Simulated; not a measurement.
# Ni2Si2Ce2, PBE: a self-consistent calculation at fixed positions

Program: an electronic-structure code (development build), plane waves with its own PAW datasets. The cell is a known structure type with other elements put in, then strained and with its atoms displaced. It was generated, and needn't be a real material.

## Input

Lengths are in Å, energies in eV and positions fractional. Keys for the starting density, mixing and convergence are left out.

```yaml
crystal:
  lattice:
    - [4.198932, -0.005128, -0.007048]
    - [-0.005128, 4.191245, -0.104459]
    - [-0.011603, -0.171969, 6.856246]
  atoms:
    - { symbol: Ni, position: [0.995602, 0.998465, 0.001007] }
    - { symbol: Ni, position: [0.496783, 0.500722, 0.99151] }
    - { symbol: Si, position: [0.998637, 0.509133, 0.824414] }
    - { symbol: Si, position: [0.494393, 0.002502, 0.167594] }
    - { symbol: Ce, position: [0.000852, 0.507083, 0.329803] }
    - { symbol: Ce, position: [0.484668, 0.999296, 0.673286] }
kpoints:
  mp_grid: { grid: [4, 4, 3], shift: [0.5, 0.0, 0.5] }
magnetization:
  spin_polarized: true
scf:
  occupations: { method: gaussian, width: 0.044 }
hamiltonian:
  pseudopotentials: { kind: paw }
  xc: pbe
basis:
  ecutwfc: 420
```

## Result

- Free energy: -26106.0944 eV per cell, -4351.0157 eV per atom (its zero depends on the PAW datasets)
- Energy extrapolated to zero smearing: -26106.0885 eV per cell
- Valence electrons: 68
- k-points at the start of the run: 24
- Spin: collinear
- Total spin moment of the cell: about 2.7 μB

Electrons near each atom are the smooth valence density's integral over a sphere (radii in Å: Ni 1.38, Si 1.40, Ce 1.40). The spheres may overlap, only waves up to 11 Å⁻¹ are summed, and the values aren't ionic charges. The spin moments are the program's own, from other spheres that don't overlap.

| Atom | Electrons | Spin moment, μB |
|---|---|---|
| Ni 1 | 17.84 | 0.08 |
| Ni 2 | 17.83 | 0.08 |
| Si 3 | 3.49 | 0.01 |
| Si 4 | 3.47 | 0.01 |
| Ce 5 | 9.32 | 0.92 |
| Ce 6 | 9.33 | 0.88 |

Long-wave Fourier components of the smooth valence density, as its integral over the cell times exp(-iG·r), in electrons:

| h k l | d, Å | Re | Im |
|---|---|---|---|
| 0 0 1 | 6.850 | 27.8 | 0.97 |
| 1 0 0 | 4.199 | 0.03 | -0.67 |
| 0 1 0 | 4.187 | 0.01 | 0.64 |
| 0 1 -1 | 3.655 | 0.11 | -6.66 |
| 1 0 -1 | 3.585 | -0.61 | 8.74 |
| 1 0 1 | 3.574 | 0.27 | -7.99 |
| 0 1 1 | 3.496 | 0.28 | 6.57 |
| 0 0 2 | 3.425 | 20.7 | 1.39 |
| 1 -1 0 | 2.969 | 16.2 | -0.13 |
| 1 1 0 | 2.961 | 16.2 | 0.53 |
| 1 -1 1 | 2.757 | 29.2 | 1.32 |
| 1 1 -1 | 2.756 | 28.5 | 0.22 |
| 0 1 -2 | 2.719 | 0.19 | 9.11 |
| 1 -1 -1 | 2.692 | 28.4 | 0.16 |

This state isn't known to be the ground state. An open f shell has many self-consistent states, and a run often ends in a higher one.
